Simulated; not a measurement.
# Se2LiV, r2SCAN +U with spin-orbit coupling: a self-consistent calculation at fixed positions

Program: an electronic-structure code (development build), plane waves with its own PAW datasets. The cell is a known structure type with other elements put in, then strained and with its atoms displaced. It was generated, and needn't be a real material.

## Input

Lengths are in Å, energies in eV and positions fractional. Keys for the starting density, mixing and convergence are left out.

```yaml
crystal:
  lattice:
    - [3.647652, -0.050471, 0.001096]
    - [-1.867536, 3.083739, 0.035396]
    - [0.001991, 0.075367, 6.699854]
  atoms:
    - { symbol: Se, position: [0.382886, 0.630452, 0.220898] }
    - { symbol: Se, position: [0.772592, 0.36981, 0.753116] }
    - { symbol: Li, position: [0.009893, 0.013021, 0.486262] }
    - { symbol: V, position: [0.045445, 0.016885, 0.997093], spin: 2, spin_axis: [0.0003, 0.01125, 0.99994] }
kpoints:
  mp_grid: { grid: [6, 6, 3], shift: [0.5, 0.5, 0.0] }
magnetization:
  noncollinear: true
  spin_orbit: true
scf:
  occupations: { method: fermi_dirac }
hamiltonian:
  pseudopotentials: { kind: paw_fr }
  xc: r2scan
  hubbard:
    projectors: all-electron-ortho-atomic
    sites: [{ species: V, l: d, u_eff: 3.67 }]
basis:
  ecutwfc: 500
```

## Result

- Free energy: -14073.1778 eV per cell, -3518.2945 eV per atom (its zero depends on the PAW datasets)
- Energy extrapolated to zero smearing: -14073.1737 eV per cell
- Valence electrons: 48
- k-points at the start of the run: 108
- Spin: spinor wavefunctions
- Total spin moment of the cell: about (0.0, 0.0, 2.0) μB

Electrons near each atom are the smooth valence density's integral over a sphere (radii in Å: Se 1.40, Li 1.40, V 1.40). The spheres may overlap, only waves up to 11 Å⁻¹ are summed, and the values aren't ionic charges. The spin moments are the program's own, under a smooth weight round each atom that overlaps its neighbours', so an atom can show some of a neighbour's spin and they needn't add up to the total.

| Atom | Electrons | Spin moment (x, y, z), μB |
|---|---|---|
| Se 1 | 15.28 | 0.00, 0.00, -0.05 |
| Se 2 | 15.19 | 0.00, 0.00, -0.09 |
| Li 3 | 2.69 | 0.00, 0.00, -0.01 |
| V 4 | 11.97 | 0.00, 0.02, 1.92 |

Eigenvalues of the Hubbard occupation matrices (spin and orbital together):

- V 4 3d: 0.04 0.05 0.07 0.14 0.20 0.24 0.31 0.47 0.99 0.99

Long-wave Fourier components of the smooth valence density, as the integral over the cell of the density times exp(-iG·r), in electrons:

| h k l | d, Å | Re | Im |
|---|---|---|---|
| 0 0 1 | 6.699 | 12.0 | 0.25 |
| 0 0 2 | 3.349 | -11.9 | -3.09 |
| 1 -1 0 | 3.171 | 1.23 | 3.36 |
| 1 0 0 | 3.094 | 3.28 | 1.06 |
| 0 1 0 | 3.057 | -4.99 | -1.03 |
| 1 -1 -1 | 2.879 | -10.6 | 9.26 |
| 1 -1 1 | 2.854 | 22.4 | -8.49 |
| 1 0 1 | 2.822 | -12.8 | 5.93 |
| 0 1 1 | 2.806 | 19.8 | 0.42 |
| 1 0 -1 | 2.795 | 21.6 | -12.3 |
| 0 1 -1 | 2.757 | -10.4 | 0.67 |
| 1 -1 -2 | 2.316 | 11.9 | -4.54 |
| 1 -1 2 | 2.290 | 18.5 | -4.14 |
| 1 0 2 | 2.287 | 10.3 | -2.22 |

This state isn't known to be the ground state.
